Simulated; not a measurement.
# Bi4O8, PBE: a self-consistent calculation at fixed positions

Program: an electronic-structure code (development build), plane waves with its own PAW datasets. The cell is strained, with displaced atoms. It was generated, and needn't be a real material.

## Input

Lengths are in Å, energies in eV and positions fractional. Keys for the starting density, mixing and convergence are left out.

```yaml
crystal:
  lattice:
    - [11.257945, -0.001113, 0.02291]
    - [-0.000326, 3.282665, 0.004244]
    - [-1.216585, 0.009108, 6.977564]
  atoms:
    - { symbol: Bi, position: [0.094521, 0.236644, 0.387639] }
    - { symbol: Bi, position: [0.895956, 0.724925, 0.606759] }
    - { symbol: Bi, position: [0.603633, 0.232863, 0.64397] }
    - { symbol: Bi, position: [0.394565, 0.76145, 0.355021] }
    - { symbol: O, position: [0.520482, 0.237044, 0.359863] }
    - { symbol: O, position: [0.476468, 0.767234, 0.633322] }
    - { symbol: O, position: [0.913723, 0.244296, 0.794555] }
    - { symbol: O, position: [0.089896, 0.746037, 0.203761] }
    - { symbol: O, position: [0.914708, 0.266585, 0.405292] }
    - { symbol: O, position: [0.090133, 0.752047, 0.592949] }
    - { symbol: O, position: [0.275886, 0.262825, 0.448391] }
    - { symbol: O, position: [0.719815, 0.74478, 0.552635] }
kpoints:
  mp_grid: { grid: [2, 6, 3], shift: [0.5, 0.0, 0.0] }
magnetization:
  spin_polarized: false
scf:
  occupations: { method: fermi_dirac }
  lower_state_search: "off"
hamiltonian:
  pseudopotentials: { kind: paw }
  xc: pbe
basis:
  ecutwfc: 420
```

## Result

- Free energy: -54114.2415 eV per cell, -4509.5201 eV per atom (its zero depends on the PAW datasets)
- Energy extrapolated to zero smearing: -54114.2282 eV per cell
- Valence electrons: 108
- k-points at the start of the run: 18
- Spin: not polarised

Electrons near each atom are the smooth valence density's integral over a sphere (radii in Å: Bi 1.40, O 0.95). The spheres may overlap, only waves up to 11 Å⁻¹ are summed, and the values aren't ionic charges.

| Atom | Electrons |
|---|---|
| Bi 1 | 13.22 |
| Bi 2 | 13.19 |
| Bi 3 | 13.04 |
| Bi 4 | 13.05 |
| O 5 | 5.76 |
| O 6 | 5.78 |
| O 7 | 5.60 |
| O 8 | 5.61 |
| O 9 | 5.71 |
| O 10 | 5.64 |
| O 11 | 5.70 |
| O 12 | 5.75 |

Long-wave Fourier components of the smooth valence density, as its integral over the cell times exp(-iG·r), in electrons:

| h k l | d, Å | Re | Im |
|---|---|---|---|
| 1 0 0 | 11.095 | 6.85 | 0.10 |
| 0 0 1 | 6.980 | -60.2 | -0.56 |
| 1 0 -1 | 6.420 | 26.7 | 0.09 |
| 2 0 0 | 5.547 | 23.7 | 0.15 |
| 1 0 1 | 5.502 | -24.0 | -0.77 |
| 2 0 -1 | 4.754 | -7.35 | 0.48 |
| 2 0 1 | 4.023 | -9.18 | -1.14 |
| 3 0 0 | 3.698 | -3.87 | -0.34 |
| 3 0 -1 | 3.525 | 23.5 | 0.75 |
| 1 0 -2 | 3.504 | -15.3 | -0.30 |
| 0 0 2 | 3.490 | 0.55 | -0.07 |
| 0 1 0 | 3.283 | 0.87 | -0.02 |
| 2 0 -2 | 3.210 | 1.68 | -0.76 |
| 1 0 2 | 3.178 | 19.1 | 0.99 |

This state isn't known to be the ground state.
